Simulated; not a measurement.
# Dy2Ge2Al2, a composed functional: a self-consistent calculation at fixed positions

Program: an electronic-structure code (development build), plane waves with its own PAW datasets. The cell is a known structure type with other elements put in, at an estimated volume. It was generated, and needn't be a real material.

## Input

Lengths are in Å, energies in eV and positions fractional. Keys for the starting density, mixing and convergence are left out.

```yaml
crystal:
  lattice:
    - [4.00247015, 0.0, 0.0]
    - [2.00123508, -5.15822905, 0.0]
    - [0.0, 0.0, -5.69638446]
  atoms:
    - { symbol: Dy, position: [0.3099, 0.3802, 0.75] }
    - { symbol: Dy, position: [0.6901, 0.6198, 0.25] }
    - { symbol: Ge, position: [0.6058, 0.7884, 0.75] }
    - { symbol: Ge, position: [0.3942, 0.2116, 0.25] }
    - { symbol: Al, position: [0.0, 0.0, 0.0] }
    - { symbol: Al, position: [0.0, 0.0, 0.5] }
kpoints:
  mp_grid: { grid: [5, 4, 3], shift: [0.0, 0.0, 0.5] }
magnetization:
  spin_polarized: false
scf:
  occupations: { method: fermi_dirac }
  lower_state_search: "off"
hamiltonian:
  pseudopotentials: { kind: paw }
  xc:
    exchange: { pbe: { weight: 1.0, kappa: 0.632, mu: 0.1972 } }
    correlation: lda
basis:
  ecutwfc: 420
```

## Result

- Free energy: -31021.9160 eV per cell, -5170.3193 eV per atom (its zero depends on the PAW datasets)
- Energy extrapolated to zero smearing: -31021.1886 eV per cell
- Valence electrons: 74
- k-points at the start of the run: 22
- Spin: not polarised

Electrons near each atom are the smooth valence density's integral over a sphere (radii in Å: Dy 1.40, Ge 1.40, Al 1.40). The spheres may overlap, only waves up to 11 Å⁻¹ are summed, and the values aren't ionic charges.

| Atom | Electrons |
|---|---|
| Dy 1 | 18.01 |
| Dy 2 | 18.01 |
| Ge 3 | 13.17 |
| Ge 4 | 13.17 |
| Al 5 | 2.22 |
| Al 6 | 2.22 |

Long-wave Fourier components of the smooth valence density, as its integral over the cell times exp(-iG·r), in electrons:

| h k l | d, Å | Re | Im |
|---|---|---|---|
| 0 1 0 | 5.158 | -15.0 | 0.00 |
| 0 1 1 | 3.824 | -1.16 | 0.00 |
| 0 1 -1 | 3.824 | 1.16 | 0.00 |
| 1 0 0 | 3.732 | -25.7 | 0.00 |
| 1 1 0 | 3.732 | -25.7 | 0.00 |
| 1 0 1 | 3.121 | 11.9 | 0.00 |
| 1 0 -1 | 3.121 | -11.9 | 0.00 |
| 1 1 1 | 3.121 | -11.9 | 0.00 |
| 1 1 -1 | 3.121 | 11.9 | 0.00 |
| 0 0 2 | 2.848 | -42.5 | 0.00 |
| 1 2 0 | 2.608 | 28.4 | 0.00 |
| 1 -1 0 | 2.608 | 28.4 | 0.00 |
| 0 2 0 | 2.579 | -13.9 | 0.00 |
| 0 1 2 | 2.493 | 12.1 | 0.00 |

This state isn't known to be the ground state.
